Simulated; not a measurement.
# Cl8Sn4, r2SCAN: a self-consistent calculation at fixed positions

Program: an electronic-structure code (development build), plane waves with its own PAW datasets. The cell matches entry 2310517 of the Crystallography Open Database, at 1.043 times its volume per atom.

## Input

Lengths are in Å, energies in eV and positions fractional. Keys for the starting density, mixing and convergence are left out.

```yaml
crystal:
  lattice:
    - [7.903846, 0.0, 0.0]
    - [0.0, 9.337959, 0.0]
    - [0.0, 0.0, 4.493011]
  atoms:
    - { symbol: Cl, position: [0.022, 0.845, 0.25] }
    - { symbol: Cl, position: [0.978, 0.155, 0.75] }
    - { symbol: Cl, position: [0.522, 0.655, 0.25] }
    - { symbol: Cl, position: [0.478, 0.345, 0.75] }
    - { symbol: Cl, position: [0.644, 0.075, 0.25] }
    - { symbol: Cl, position: [0.356, 0.925, 0.75] }
    - { symbol: Cl, position: [0.144, 0.425, 0.25] }
    - { symbol: Cl, position: [0.856, 0.575, 0.75] }
    - { symbol: Sn, position: [0.231, 0.074, 0.25] }
    - { symbol: Sn, position: [0.769, 0.926, 0.75] }
    - { symbol: Sn, position: [0.731, 0.426, 0.25] }
    - { symbol: Sn, position: [0.269, 0.574, 0.75] }
kpoints:
  mp_grid: { grid: [3, 2, 4], shift: [0.5, 0.5, 0.5] }
magnetization:
  spin_polarized: false
scf:
  occupations: { method: fermi_dirac }
  lower_state_search: "off"
hamiltonian:
  pseudopotentials: { kind: paw }
  xc: r2scan
basis:
  ecutwfc: 500
```

## Result

- Free energy: -32836.2593 eV per cell, -2736.3549 eV per atom (its zero depends on the PAW datasets)
- Energy extrapolated to zero smearing: -32836.2593 eV per cell
- Valence electrons: 112
- k-points at the start of the run: 4
- Spin: not polarised

Electrons near each atom are the smooth valence density's integral over a sphere (radii in Å: Cl 1.28, Sn 1.40). The spheres may overlap, only waves up to 11 Å⁻¹ are summed, and the values aren't ionic charges.

| Atom | Electrons |
|---|---|
| Cl 1 | 6.19 |
| Cl 2 | 6.19 |
| Cl 3 | 6.19 |
| Cl 4 | 6.19 |
| Cl 5 | 6.19 |
| Cl 6 | 6.19 |
| Cl 7 | 6.19 |
| Cl 8 | 6.19 |
| Sn 9 | 11.85 |
| Sn 10 | 11.85 |
| Sn 11 | 11.85 |
| Sn 12 | 11.85 |

Long-wave Fourier components of the smooth valence density, as its integral over the cell times exp(-iG·r), in electrons:

| h k l | d, Å | Re | Im |
|---|---|---|---|
| 1 1 0 | 6.033 | 5.12 | 0.00 |
| 1 -1 0 | 6.033 | 5.12 | 0.00 |
| 0 2 0 | 4.669 | 29.9 | 0.00 |
| 0 1 1 | 4.049 | -10.6 | 0.00 |
| 0 1 -1 | 4.049 | 10.6 | 0.00 |
| 1 2 0 | 4.020 | -16.6 | 0.00 |
| 1 -2 0 | 4.020 | 16.6 | 0.00 |
| 2 0 0 | 3.952 | -24.0 | 0.00 |
| 2 1 0 | 3.639 | -7.61 | 0.00 |
| 2 -1 0 | 3.639 | 7.61 | 0.00 |
| 1 1 1 | 3.603 | -21.6 | 0.00 |
| 1 1 -1 | 3.603 | 21.6 | 0.00 |
| 1 -1 1 | 3.603 | -21.6 | 0.00 |
| 1 -1 -1 | 3.603 | 21.6 | 0.00 |

This state isn't known to be the ground state.
